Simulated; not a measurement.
# TiZn3, RPBE: a self-consistent calculation at fixed positions

Program: an electronic-structure code (development build), plane waves with its own PAW datasets. The cell matches entry 1540232 of the Crystallography Open Database, at 0.970 times its volume per atom.

## Input

Lengths are in Å, energies in eV and positions fractional. Keys for the starting density, mixing and convergence are left out.

```yaml
crystal:
  lattice:
    - [2.99291922, 0.0, 0.0]
    - [0.0, 2.99291922, 0.0]
    - [0.0, 0.0, 2.99291922]
  atoms:
    - { symbol: Ti, position: [0.0, 0.0, 0.0] }
    - { symbol: Zn, position: [0.0, 0.5, 0.5] }
    - { symbol: Zn, position: [0.5, 0.0, 0.5] }
    - { symbol: Zn, position: [0.5, 0.5, 0.0] }
kpoints:
  mp_grid: { grid: [6, 6, 6], shift: [0.0, 0.0, 0.0] }
magnetization:
  spin_polarized: false
scf:
  occupations: { method: gaussian, width: 0.0388 }
  lower_state_search: "off"
hamiltonian:
  pseudopotentials: { kind: paw }
  xc: rpbe
basis:
  ecutwfc: 420
```

## Result

- Free energy: -12451.4992 eV per cell, -3112.8748 eV per atom (its zero depends on the PAW datasets)
- Energy extrapolated to zero smearing: -12451.4987 eV per cell
- Valence electrons: 48
- k-points at the start of the run: 20
- Spin: not polarised

Electrons near each atom are the smooth valence density's integral over a sphere (radii in Å: Ti 1.40, Zn 1.40). The spheres may overlap, only waves up to 11 Å⁻¹ are summed, and the values aren't ionic charges.

| Atom | Electrons |
|---|---|
| Ti 1 | 14.92 |
| Zn 2 | 15.16 |
| Zn 3 | 15.16 |
| Zn 4 | 15.16 |

Long-wave Fourier components of the smooth valence density, as its integral over the cell times exp(-iG·r), in electrons:

| h k l | d, Å | Re | Im |
|---|---|---|---|
| 0 0 1 | 2.993 | -0.77 | 0.00 |
| 0 1 0 | 2.993 | -0.77 | 0.00 |
| 1 0 0 | 2.993 | -0.77 | 0.00 |
| 0 1 1 | 2.116 | -1.34 | 0.00 |
| 0 1 -1 | 2.116 | -1.34 | 0.00 |
| 1 0 1 | 2.116 | -1.34 | 0.00 |
| 1 0 -1 | 2.116 | -1.34 | 0.00 |
| 1 1 0 | 2.116 | -1.34 | 0.00 |
| 1 -1 0 | 2.116 | -1.34 | 0.00 |
| 1 1 1 | 1.728 | 20.4 | 0.00 |
| 1 1 -1 | 1.728 | 20.4 | 0.00 |
| 1 -1 1 | 1.728 | 20.4 | 0.00 |
| 1 -1 -1 | 1.728 | 20.4 | 0.00 |
| 0 0 2 | 1.496 | 17.1 | 0.00 |

This state isn't known to be the ground state.
